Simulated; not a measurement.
# La3Mg3Au3, r2SCAN: a self-consistent calculation at fixed positions

Program: an electronic-structure code (development build), plane waves with its own PAW datasets. The cell is disordered. It was generated, and needn't be a real material.

## Input

Lengths are in Å, energies in eV and positions fractional. Keys for the starting density, mixing and convergence are left out.

```yaml
crystal:
  lattice:
    - [6.041328, 0.538803, -0.328485]
    - [1.066827, 6.144815, -0.813845]
    - [1.153647, 0.975169, 5.941532]
  atoms:
    - { symbol: La, position: [0.564747, 0.011363, 0.494253] }
    - { symbol: La, position: [0.602733, 0.407313, 0.853929] }
    - { symbol: La, position: [0.101516, 0.806001, 0.690945] }
    - { symbol: Mg, position: [0.097903, 0.331929, 0.627359] }
    - { symbol: Mg, position: [0.006022, 0.125381, 0.301135] }
    - { symbol: Mg, position: [0.393931, 0.489655, 0.336419] }
    - { symbol: Au, position: [0.806833, 0.546712, 0.356865] }
    - { symbol: Au, position: [0.298595, 0.092624, 0.945548] }
    - { symbol: Au, position: [0.686757, 0.833826, 0.034562] }
kpoints:
  mp_grid: { grid: [3, 3, 3], shift: [0.5, 0.5, 0.0] }
magnetization:
  spin_polarized: false
scf:
  occupations: { method: fermi_dirac }
  lower_state_search: "off"
hamiltonian:
  pseudopotentials: { kind: paw }
  xc: r2scan
basis:
  ecutwfc: 500
```

## Result

- Free energy: -64064.2764 eV per cell, -7118.2529 eV per atom (its zero depends on the PAW datasets)
- Energy extrapolated to zero smearing: -64064.1743 eV per cell
- Valence electrons: 120
- k-points at the start of the run: 14
- Spin: not polarised

Electrons near each atom are the smooth valence density's integral over a sphere (radii in Å: La 1.40, Mg 1.40, Au 1.40). The spheres may overlap, only waves up to 11 Å⁻¹ are summed, and the values aren't ionic charges.

| Atom | Electrons |
|---|---|
| La 1 | 8.35 |
| La 2 | 8.23 |
| La 3 | 8.33 |
| Mg 4 | 9.30 |
| Mg 5 | 9.13 |
| Mg 6 | 9.07 |
| Au 7 | 17.99 |
| Au 8 | 18.04 |
| Au 9 | 17.98 |

Long-wave Fourier components of the smooth valence density, as its integral over the cell times exp(-iG·r), in electrons:

| h k l | d, Å | Re | Im |
|---|---|---|---|
| 0 1 0 | 6.067 | 3.61 | -2.00 |
| 0 0 1 | 6.061 | 1.70 | -6.89 |
| 1 0 0 | 5.806 | -3.75 | 7.33 |
| 1 1 0 | 4.864 | -26.2 | -17.8 |
| 1 0 1 | 4.514 | 2.10 | -2.35 |
| 0 1 1 | 4.340 | 28.0 | 15.5 |
| 0 1 -1 | 4.237 | 17.5 | -4.44 |
| 1 1 1 | 4.070 | -18.6 | -1.93 |
| 1 0 -1 | 3.931 | -32.6 | -0.53 |
| 1 -1 0 | 3.743 | 19.4 | -7.28 |
| 1 1 -1 | 3.566 | -5.42 | -0.99 |
| 1 -1 1 | 3.295 | 18.5 | -14.5 |
| 1 -1 -1 | 3.084 | 4.20 | 4.09 |
| 0 2 0 | 3.034 | 14.6 | -1.51 |

This state isn't known to be the ground state.
